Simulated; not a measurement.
# P6CrHg, revPBE: a self-consistent calculation at fixed positions

Program: an electronic-structure code (development build), plane waves with its own PAW datasets. The cell is a known structure type with other elements put in, at an estimated volume. It was generated, and needn't be a real material.

## Input

Lengths are in Å, energies in eV and positions fractional. Keys for the starting density, mixing and convergence are left out.

```yaml
crystal:
  lattice:
    - [5.72671, 0.0, 0.0]
    - [-2.863355, 4.959478, 0.0]
    - [0.0, -3.306315, 5.310161]
  atoms:
    - { symbol: P, position: [0.2385, 0.857, 0.7855] }
    - { symbol: P, position: [0.9285, 0.167, 0.7855] }
    - { symbol: P, position: [0.6185, 0.547, 0.7855] }
    - { symbol: P, position: [0.7615, 0.143, 0.2145] }
    - { symbol: P, position: [0.0715, 0.833, 0.2145] }
    - { symbol: P, position: [0.3815, 0.453, 0.2145] }
    - { symbol: Cr, position: [0.0, 0.0, 0.0] }
    - { symbol: Hg, position: [0.5, 0.0, 0.5] }
kpoints:
  mp_grid: { grid: [4, 4, 4], shift: [0.0, 0.0, 0.5] }
magnetization:
  spin_polarized: false
scf:
  occupations: { method: methfessel_paxton, width: 0.1284 }
  lower_state_search: "off"
hamiltonian:
  pseudopotentials: { kind: paw }
  xc: revpbe
basis:
  ecutwfc: 420
```

## Result

- Free energy: -21745.3598 eV per cell, -2718.1700 eV per atom (its zero depends on the PAW datasets)
- Energy extrapolated to zero smearing: -21745.3607 eV per cell
- Valence electrons: 64
- k-points at the start of the run: 12
- Spin: not polarised

Electrons near each atom are the smooth valence density's integral over a sphere (radii in Å: P 1.39, Cr 1.40, Hg 1.40). The spheres may overlap, only waves up to 11 Å⁻¹ are summed, and the values aren't ionic charges.

| Atom | Electrons |
|---|---|
| P 1 | 4.45 |
| P 2 | 4.45 |
| P 3 | 4.45 |
| P 4 | 4.45 |
| P 5 | 4.45 |
| P 6 | 4.45 |
| Cr 7 | 15.24 |
| Hg 8 | 18.97 |

Long-wave Fourier components of the smooth valence density, as its integral over the cell times exp(-iG·r), in electrons:

| h k l | d, Å | Re | Im |
|---|---|---|---|
| 0 0 1 | 5.310 | 0.07 | 0.00 |
| 0 1 -1 | 4.735 | -2.83 | 0.00 |
| 1 0 0 | 4.735 | -2.83 | 0.00 |
| 1 -1 0 | 4.735 | -2.83 | 0.00 |
| 0 1 0 | 4.210 | 27.6 | 0.00 |
| 1 0 -1 | 4.210 | 27.6 | 0.00 |
| 1 -1 1 | 4.210 | 27.6 | 0.00 |
| 0 1 -2 | 3.105 | 22.3 | 0.00 |
| 1 0 1 | 3.105 | 22.3 | 0.00 |
| 1 -1 -1 | 3.105 | 22.3 | 0.00 |
| 1 1 -1 | 2.863 | 16.7 | 0.00 |
| 1 -2 1 | 2.863 | 16.7 | 0.00 |
| 2 -1 0 | 2.863 | 16.7 | 0.00 |
| 0 1 1 | 2.681 | -2.91 | 0.00 |

This state isn't known to be the ground state.
